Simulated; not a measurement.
# ScGa2, a composed functional: a self-consistent calculation at fixed positions

Program: an electronic-structure code (development build), plane waves with its own PAW datasets. The cell is a known structure type with other elements put in, at an estimated volume. It was generated, and needn't be a real material.

## Input

Lengths are in Å, energies in eV and positions fractional. Keys for the starting density, mixing and convergence are left out.

```yaml
crystal:
  lattice:
    - [2.113203, 3.660173, 0.0]
    - [-2.113203, 3.660173, 0.0]
    - [0.0, 0.0, 4.045799]
  atoms:
    - { symbol: Sc, position: [0.0, 0.0, 0.0] }
    - { symbol: Ga, position: [0.3333, 0.3334, 0.5] }
    - { symbol: Ga, position: [0.6666, 0.6667, 0.5] }
kpoints:
  mp_grid: { grid: [5, 5, 5], shift: [0.0, 0.0, 0.5] }
magnetization:
  spin_polarized: false
scf:
  occupations: { method: fermi_dirac }
  lower_state_search: "off"
hamiltonian:
  pseudopotentials: { kind: paw }
  xc: { exchange: r2scan, correlation: pbe }
basis:
  ecutwfc: 500
```

## Result

- Free energy: -9721.3930 eV per cell, -3240.4643 eV per atom (its zero depends on the PAW datasets)
- Energy extrapolated to zero smearing: -9721.3772 eV per cell
- Valence electrons: 37
- k-points at the start of the run: 27
- Spin: not polarised

Electrons near each atom are the smooth valence density's integral over a sphere (radii in Å: Sc 1.40, Ga 1.40). The spheres may overlap, only waves up to 11 Å⁻¹ are summed, and the values aren't ionic charges.

| Atom | Electrons |
|---|---|
| Sc 1 | 9.31 |
| Ga 2 | 12.20 |
| Ga 3 | 12.20 |

Long-wave Fourier components of the smooth valence density, as the integral over the cell of the density times exp(-iG·r), in electrons:

| h k l | d, Å | Re | Im |
|---|---|---|---|
| 0 0 1 | 4.046 | -13.2 | 0.00 |
| 0 1 0 | 3.660 | -2.88 | 0.00 |
| 1 0 0 | 3.660 | -2.88 | 0.00 |
| 1 1 0 | 3.660 | -2.88 | 0.00 |
| 0 1 1 | 2.714 | 14.3 | 0.00 |
| 0 1 -1 | 2.714 | 14.3 | 0.00 |
| 1 0 1 | 2.714 | 14.3 | 0.00 |
| 1 0 -1 | 2.714 | 14.3 | 0.00 |
| 1 1 1 | 2.714 | 14.3 | 0.00 |
| 1 1 -1 | 2.714 | 14.3 | 0.00 |
| 1 -1 0 | 2.113 | 18.7 | 0.01 |
| 1 2 0 | 2.113 | 18.7 | 0.00 |
| 2 1 0 | 2.113 | 18.7 | 0.00 |
| 0 0 2 | 2.023 | 18.1 | 0.00 |

This state isn't known to be the ground state.
